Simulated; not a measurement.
# Si2Pt2Th, r2SCAN: a self-consistent calculation at fixed positions

Program: an electronic-structure code (development build), plane waves with its own PAW datasets. The cell matches entry 1538199 of the Crystallography Open Database, at 1.031 times its volume per atom.

## Input

Lengths are in Å, energies in eV and positions fractional. Keys for the starting density, mixing and convergence are left out.

```yaml
crystal:
  lattice:
    - [0.0, 4.299022, 0.0]
    - [4.299022, 0.0, 0.0]
    - [2.149511, 2.149511, -4.942698]
  atoms:
    - { symbol: Si, position: [0.375, 0.375, 0.25] }
    - { symbol: Si, position: [0.625, 0.625, 0.75] }
    - { symbol: Pt, position: [0.75, 0.25, 0.5] }
    - { symbol: Pt, position: [0.25, 0.75, 0.5] }
    - { symbol: Th, position: [0.0, 0.0, 0.0] }
kpoints:
  mp_grid: { grid: [5, 5, 4], shift: [0.0, 0.0, 0.5] }
magnetization:
  spin_polarized: false
scf:
  occupations: { method: methfessel_paxton, width: 0.1493 }
  lower_state_search: "off"
hamiltonian:
  pseudopotentials: { kind: paw }
  xc: r2scan
basis:
  ecutwfc: 500
```

## Result

- Free energy: -39601.5897 eV per cell, -7920.3179 eV per atom (its zero depends on the PAW datasets)
- Energy extrapolated to zero smearing: -39601.5879 eV per cell
- Valence electrons: 56
- k-points at the start of the run: 30
- Spin: not polarised

Electrons near each atom are the smooth valence density's integral over a sphere (radii in Å: Si 1.40, Pt 1.40, Th 1.40). The spheres may overlap, only waves up to 11 Å⁻¹ are summed, and the values aren't ionic charges.

| Atom | Electrons |
|---|---|
| Si 1 | 3.73 |
| Si 2 | 3.73 |
| Pt 3 | 17.26 |
| Pt 4 | 17.26 |
| Th 5 | 8.45 |

Long-wave Fourier components of the smooth valence density, as its integral over the cell times exp(-iG·r), in electrons:

| h k l | d, Å | Re | Im |
|---|---|---|---|
| 0 0 1 | 4.943 | -22.0 | 0.00 |
| 0 1 0 | 3.942 | 3.18 | 0.00 |
| 0 1 1 | 3.942 | 3.18 | 0.00 |
| 1 0 0 | 3.942 | 3.18 | 0.00 |
| 1 0 1 | 3.942 | 3.18 | 0.00 |
| 1 1 1 | 3.040 | -16.1 | 0.00 |
| 1 -1 0 | 3.040 | -16.1 | 0.00 |
| 0 1 2 | 2.615 | 3.57 | 0.00 |
| 0 1 -1 | 2.615 | 3.57 | 0.00 |
| 1 0 2 | 2.615 | 3.57 | 0.00 |
| 1 0 -1 | 2.615 | 3.57 | 0.00 |
| 1 1 0 | 2.589 | 21.3 | 0.00 |
| 1 1 2 | 2.589 | 21.3 | 0.00 |
| 1 -1 1 | 2.589 | 21.3 | 0.00 |

This state isn't known to be the ground state.
